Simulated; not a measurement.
# F6MoCs2, r2SCAN: a self-consistent calculation at fixed positions

Program: an electronic-structure code (development build), plane waves with its own PAW datasets. The cell is a known structure type with other elements put in, at an estimated volume. It was generated, and needn't be a real material.

## Input

Lengths are in Å, energies in eV and positions fractional. Keys for the starting density, mixing and convergence are left out.

```yaml
crystal:
  lattice:
    - [0.0, 4.504549, 4.504549]
    - [4.504549, 0.0, 4.504549]
    - [4.504549, 4.504549, 0.0]
  atoms:
    - { symbol: F, position: [0.808, 0.192, 0.192] }
    - { symbol: F, position: [0.192, 0.808, 0.192] }
    - { symbol: F, position: [0.192, 0.808, 0.808] }
    - { symbol: F, position: [0.808, 0.192, 0.808] }
    - { symbol: F, position: [0.192, 0.192, 0.808] }
    - { symbol: F, position: [0.808, 0.808, 0.192] }
    - { symbol: Mo, position: [0.0, 0.0, 0.0] }
    - { symbol: Cs, position: [0.25, 0.25, 0.25] }
    - { symbol: Cs, position: [0.75, 0.75, 0.75] }
kpoints:
  mp_grid: { grid: [4, 4, 4], shift: [0.0, 0.0, 0.0] }
magnetization:
  spin_polarized: false
scf:
  occupations: { method: fermi_dirac }
  lower_state_search: "off"
hamiltonian:
  pseudopotentials: { kind: paw }
  xc: r2scan
basis:
  ecutwfc: 500
```

## Result

- Free energy: -21200.7173 eV per cell, -2355.6353 eV per atom (its zero depends on the PAW datasets)
- Energy extrapolated to zero smearing: -21200.5432 eV per cell
- Valence electrons: 74
- k-points at the start of the run: 8
- Spin: not polarised

Electrons near each atom are the smooth valence density's integral over a sphere (radii in Å: F 0.96, Mo 1.40, Cs 1.40). The spheres may overlap, only waves up to 11 Å⁻¹ are summed, and the values aren't ionic charges.

| Atom | Electrons |
|---|---|
| F 1 | 6.92 |
| F 2 | 6.92 |
| F 3 | 6.92 |
| F 4 | 6.92 |
| F 5 | 6.92 |
| F 6 | 6.92 |
| Mo 7 | 16.64 |
| Cs 8 | 6.69 |
| Cs 9 | 6.69 |

Long-wave Fourier components of the smooth valence density, as its integral over the cell times exp(-iG·r), in electrons:

| h k l | d, Å | Re | Im |
|---|---|---|---|
| 0 0 1 | 5.201 | 24.9 | 0.00 |
| 0 1 0 | 5.201 | 24.9 | 0.00 |
| 1 0 0 | 5.201 | 24.9 | 0.00 |
| 1 1 1 | 5.201 | 24.9 | 0.00 |
| 0 1 1 | 4.505 | 15.7 | 0.00 |
| 1 0 1 | 4.505 | 15.7 | 0.00 |
| 1 1 0 | 4.505 | 15.7 | 0.00 |
| 1 2 1 | 3.185 | 9.17 | 0.00 |
| 2 1 1 | 3.185 | 9.17 | 0.00 |
| 0 1 -1 | 3.185 | 9.17 | 0.00 |
| 1 0 -1 | 3.185 | 9.17 | 0.00 |
| 1 1 2 | 3.185 | 9.17 | 0.00 |
| 1 -1 0 | 3.185 | 9.17 | 0.00 |
| 1 1 -1 | 2.716 | 5.08 | 0.00 |

This state isn't known to be the ground state.
